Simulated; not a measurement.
# PtF4, a composed functional: a self-consistent calculation at fixed positions

Program: an electronic-structure code (development build), plane waves with its own PAW datasets. The system is an isolated atom, molecule or cluster in a periodic box.

## Input

Lengths are in Å, energies in eV and positions fractional. Keys for the starting density, mixing and convergence are left out.

```yaml
crystal:
  lattice:
    - [10.478936, 0.0, 0.0]
    - [0.0, 10.477163, 0.0]
    - [0.0, 0.0, 10.727181]
  atoms:
    - { symbol: Pt, position: [0.455541139, 0.537482573, 0.520944458] }
    - { symbol: F, position: [0.626545151, 0.507405726, 0.535605689] }
    - { symbol: F, position: [0.385322518, 0.626481951, 0.635187525] }
    - { symbol: F, position: [0.373454849, 0.373518049, 0.518944432] }
    - { symbol: F, position: [0.435075042, 0.608330141, 0.364812475] }
kpoints:
  mp_grid: { grid: [1, 1, 1], shift: [0.0, 0.0, 0.0] }
magnetization:
  spin_polarized: false
scf:
  occupations: { method: gaussian, width: 0.0729 }
  lower_state_search: "off"
hamiltonian:
  pseudopotentials: { kind: paw }
  xc: { exchange: rpw86, correlation: pbe }
basis:
  ecutwfc: 420
```

## Result

- Free energy: -15852.8029 eV per cell, -3170.5606 eV per atom (its zero depends on the PAW datasets)
- Energy extrapolated to zero smearing: -15852.7664 eV per cell
- Valence electrons: 46
- k-points at the start of the run: 1
- Spin: not polarised

Electrons near each atom are the smooth valence density's integral over a sphere (radii in Å: Pt 1.40, F 0.96). The spheres may overlap, only waves up to 11 Å⁻¹ are summed, and the values aren't ionic charges.

| Atom | Electrons |
|---|---|
| Pt 1 | 17.94 |
| F 2 | 6.69 |
| F 3 | 6.81 |
| F 4 | 6.64 |
| F 5 | 6.68 |

Long-wave Fourier components of the smooth valence density, as its integral over the cell times exp(-iG·r), in electrons:

| h k l | d, Å | Re | Im |
|---|---|---|---|
| 0 0 1 | 10.727 | -39.5 | 4.51 |
| 1 0 0 | 10.479 | -37.4 | -12.0 |
| 0 1 0 | 10.477 | -38.3 | 8.51 |
| 1 0 1 | 7.496 | 33.4 | 6.46 |
| 1 0 -1 | 7.496 | 30.7 | 11.9 |
| 0 1 1 | 7.495 | 33.0 | -8.80 |
| 0 1 -1 | 7.495 | 33.7 | -1.45 |
| 1 1 0 | 7.409 | 33.5 | 0.11 |
| 1 -1 0 | 7.409 | 29.2 | 16.0 |
| 1 1 1 | 6.096 | -28.6 | 2.14 |
| 1 1 -1 | 6.096 | -27.0 | -4.03 |
| 1 -1 1 | 6.096 | -27.3 | -9.68 |
| 1 -1 -1 | 6.096 | -26.3 | -12.8 |
| 0 0 2 | 5.364 | 24.7 | -8.15 |

This state isn't known to be the ground state.
